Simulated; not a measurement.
# Ge2TbRu2, a composed functional +U: a self-consistent calculation at fixed positions

Program: an electronic-structure code (development build), plane waves with its own PAW datasets. The cell is a known structure type with other elements put in, at an estimated volume. It was generated, and needn't be a real material.

## Input

Lengths are in Å, energies in eV and positions fractional. Keys for the starting density, mixing and convergence are left out.

```yaml
crystal:
  lattice:
    - [0.0, 4.155116, 0.0]
    - [4.155116, 0.0, 0.0]
    - [2.077558, 2.077558, -5.230216]
  atoms:
    - { symbol: Ge, position: [0.372, 0.372, 0.256] }
    - { symbol: Ge, position: [0.628, 0.628, 0.744] }
    - { symbol: Tb, position: [0.0, 0.0, 0.0] }
    - { symbol: Ru, position: [0.75, 0.25, 0.5] }
    - { symbol: Ru, position: [0.25, 0.75, 0.5] }
kpoints:
  mp_grid: { grid: [5, 5, 4], shift: [0.5, 0.5, 0.5] }
magnetization:
  spin_polarized: false
scf:
  occupations: { method: fermi_dirac, width: 0.0965 }
hamiltonian:
  pseudopotentials: { kind: paw }
  xc: { exchange: rpbe, correlation: lda }
  hubbard:
    projectors: all-electron-ortho-atomic
    sites: [{ species: Tb, l: f, u_eff: 4.41 }]
basis:
  ecutwfc: 420
```

## Result

- Free energy: -30568.8946 eV per cell, -6113.7789 eV per atom (its zero depends on the PAW datasets)
- Energy extrapolated to zero smearing: -30568.8122 eV per cell
- Valence electrons: 79
- k-points at the start of the run: 50 (the crystal's symmetry wasn't imposed)
- Spin: not polarised

Electrons near each atom are the smooth valence density's integral over a sphere (radii in Å: Ge 1.40, Tb 1.40, Ru 1.40). The spheres may overlap, only waves up to 11 Å⁻¹ are summed, and the values aren't ionic charges.

| Atom | Electrons |
|---|---|
| Ge 1 | 13.53 |
| Ge 2 | 13.53 |
| Tb 3 | 16.76 |
| Ru 4 | 15.41 |
| Ru 5 | 15.41 |

Eigenvalues of the Hubbard occupation matrices (for one spin):

- Tb 3 4f: 0.01 0.01 0.16 1.00 1.00 1.00 1.00

Long-wave Fourier components of the smooth valence density, as its integral over the cell times exp(-iG·r), in electrons:

| h k l | d, Å | Re | Im |
|---|---|---|---|
| 0 0 1 | 5.230 | -12.3 | 0.00 |
| 0 1 0 | 3.862 | -1.61 | 0.00 |
| 0 1 1 | 3.862 | -1.61 | 0.00 |
| 1 0 0 | 3.862 | -1.60 | 0.00 |
| 1 0 1 | 3.862 | -1.60 | 0.00 |
| 1 1 1 | 2.938 | 11.5 | 0.00 |
| 1 -1 0 | 2.938 | 11.5 | 0.00 |
| 0 1 2 | 2.671 | 24.0 | 0.00 |
| 0 1 -1 | 2.671 | 24.0 | 0.00 |
| 1 0 2 | 2.671 | 24.0 | 0.00 |
| 1 0 -1 | 2.671 | 24.0 | 0.00 |
| 0 0 2 | 2.615 | 9.14 | 0.00 |
| 1 1 0 | 2.562 | 26.0 | 0.00 |
| 1 1 2 | 2.562 | 26.0 | 0.00 |

This state isn't known to be the ground state.
